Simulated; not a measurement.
# Mn2Ga2Sn2, a composed functional: a self-consistent calculation at fixed positions

Program: an electronic-structure code (development build), plane waves with its own PAW datasets. The cell is a known structure type with other elements put in, then strained and with its atoms displaced. It was generated, and needn't be a real material.

## Input

Lengths are in Å, energies in eV and positions fractional. Keys for the starting density, mixing and convergence are left out.

```yaml
crystal:
  lattice:
    - [4.258725, 0.013106, -0.037201]
    - [0.013106, 4.223025, 8.1e-05]
    - [-0.06358, 0.000139, 7.288289]
  atoms:
    - { symbol: Mn, position: [0.970579, 0.981159, 0.01582] }
    - { symbol: Mn, position: [0.508945, 0.503597, 0.999458] }
    - { symbol: Ga, position: [0.503268, 0.023327, 0.66998] }
    - { symbol: Ga, position: [0.014477, 0.495439, 0.337699] }
    - { symbol: Sn, position: [0.480292, 0.990488, 0.201722] }
    - { symbol: Sn, position: [0.013086, 0.489023, 0.797662] }
kpoints:
  mp_grid: { grid: [4, 4, 3], shift: [0.0, 0.0, 0.5] }
magnetization:
  spin_polarized: false
scf:
  occupations: { method: fermi_dirac }
  lower_state_search: "off"
hamiltonian:
  pseudopotentials: { kind: paw }
  xc: { exchange: r2scan, correlation: pbe }
basis:
  ecutwfc: 500
```

## Result

- Free energy: -27457.3480 eV per cell, -4576.2247 eV per atom (its zero depends on the PAW datasets)
- Energy extrapolated to zero smearing: -27457.1974 eV per cell
- Valence electrons: 84
- k-points at the start of the run: 26
- Spin: not polarised

Electrons near each atom are the smooth valence density's integral over a sphere (radii in Å: Mn 1.40, Ga 1.40, Sn 1.40). The spheres may overlap, only waves up to 11 Å⁻¹ are summed, and the values aren't ionic charges.

| Atom | Electrons |
|---|---|
| Mn 1 | 14.50 |
| Mn 2 | 14.49 |
| Ga 3 | 11.65 |
| Ga 4 | 11.64 |
| Sn 5 | 12.43 |
| Sn 6 | 12.36 |

Long-wave Fourier components of the smooth valence density, as its integral over the cell times exp(-iG·r), in electrons:

| h k l | d, Å | Re | Im |
|---|---|---|---|
| 0 0 1 | 7.287 | 23.3 | -1.03 |
| 1 0 0 | 4.258 | -0.19 | 0.09 |
| 0 1 0 | 4.223 | -0.18 | -0.19 |
| 1 0 -1 | 3.705 | 0.45 | 2.93 |
| 0 1 1 | 3.654 | 2.69 | 0.33 |
| 0 1 -1 | 3.654 | -1.96 | 4.60 |
| 1 0 1 | 3.649 | -1.76 | 2.19 |
| 0 0 2 | 3.644 | -2.28 | -1.82 |
| 1 1 0 | 3.008 | -13.8 | 2.99 |
| 1 -1 0 | 2.989 | -13.3 | 0.99 |
| 1 0 -2 | 2.793 | -0.70 | -17.8 |
| 1 1 -1 | 2.792 | 25.4 | 1.98 |
| 1 -1 -1 | 2.778 | 23.5 | 1.59 |
| 1 1 1 | 2.768 | 21.4 | -0.34 |

This state isn't known to be the ground state.
